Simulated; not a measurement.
# NaBiCs2Cl6, PBE: a self-consistent calculation at fixed positions

Program: an electronic-structure code (development build), plane waves with its own PAW datasets. The cell matches entry 4002957 of the Crystallography Open Database, at 1.010 times its volume per atom.

## Input

Lengths are in Å, energies in eV and positions fractional. Keys for the starting density, mixing and convergence are left out.

```yaml
crystal:
  lattice:
    - [0.0, 5.439468, 5.439468]
    - [5.439468, 0.0, 5.439468]
    - [5.439468, 5.439468, 0.0]
  atoms:
    - { symbol: Na, position: [0.0, 0.0, 0.0] }
    - { symbol: Bi, position: [0.5, 0.5, 0.5] }
    - { symbol: Cs, position: [0.25, 0.25, 0.25] }
    - { symbol: Cs, position: [0.75, 0.75, 0.75] }
    - { symbol: Cl, position: [0.7477, 0.2523, 0.2523] }
    - { symbol: Cl, position: [0.2523, 0.7477, 0.2523] }
    - { symbol: Cl, position: [0.2523, 0.7477, 0.7477] }
    - { symbol: Cl, position: [0.7477, 0.2523, 0.7477] }
    - { symbol: Cl, position: [0.2523, 0.2523, 0.7477] }
    - { symbol: Cl, position: [0.7477, 0.7477, 0.2523] }
kpoints:
  mp_grid: { grid: [3, 3, 3], shift: [0.0, 0.0, 0.0] }
magnetization:
  spin_polarized: false
scf:
  occupations: { method: gaussian, width: 0.1824 }
  lower_state_search: "off"
hamiltonian:
  pseudopotentials: { kind: paw }
  xc: pbe
basis:
  ecutwfc: 420
```

## Result

- Free energy: -31717.7218 eV per cell, -3171.7722 eV per atom (its zero depends on the PAW datasets)
- Energy extrapolated to zero smearing: -31717.7218 eV per cell
- Valence electrons: 84
- k-points at the start of the run: 4
- Spin: not polarised

Electrons near each atom are the smooth valence density's integral over a sphere (radii in Å: Na 1.40, Bi 1.40, Cs 1.40, Cl 1.28). The spheres may overlap, only waves up to 11 Å⁻¹ are summed, and the values aren't ionic charges.

| Atom | Electrons |
|---|---|
| Na 1 | 8.29 |
| Bi 2 | 12.58 |
| Cs 3 | 6.68 |
| Cs 4 | 6.68 |
| Cl 5 | 6.21 |
| Cl 6 | 6.21 |
| Cl 7 | 6.21 |
| Cl 8 | 6.21 |
| Cl 9 | 6.21 |
| Cl 10 | 6.21 |

Long-wave Fourier components of the smooth valence density, as its integral over the cell times exp(-iG·r), in electrons:

| h k l | d, Å | Re | Im |
|---|---|---|---|
| 0 0 1 | 6.281 | -4.82 | 0.00 |
| 0 1 0 | 6.281 | -4.82 | 0.00 |
| 1 0 0 | 6.281 | -4.82 | 0.00 |
| 1 1 1 | 6.281 | -4.82 | 0.00 |
| 0 1 1 | 5.439 | 18.9 | 0.00 |
| 1 0 1 | 5.439 | 18.9 | 0.00 |
| 1 1 0 | 5.439 | 18.9 | 0.00 |
| 1 2 1 | 3.846 | 16.4 | 0.00 |
| 2 1 1 | 3.846 | 16.4 | 0.00 |
| 0 1 -1 | 3.846 | 16.4 | 0.00 |
| 1 0 -1 | 3.846 | 16.4 | 0.00 |
| 1 1 2 | 3.846 | 16.4 | 0.00 |
| 1 -1 0 | 3.846 | 16.4 | 0.00 |
| 0 1 2 | 3.280 | -1.53 | 0.00 |

This state isn't known to be the ground state.
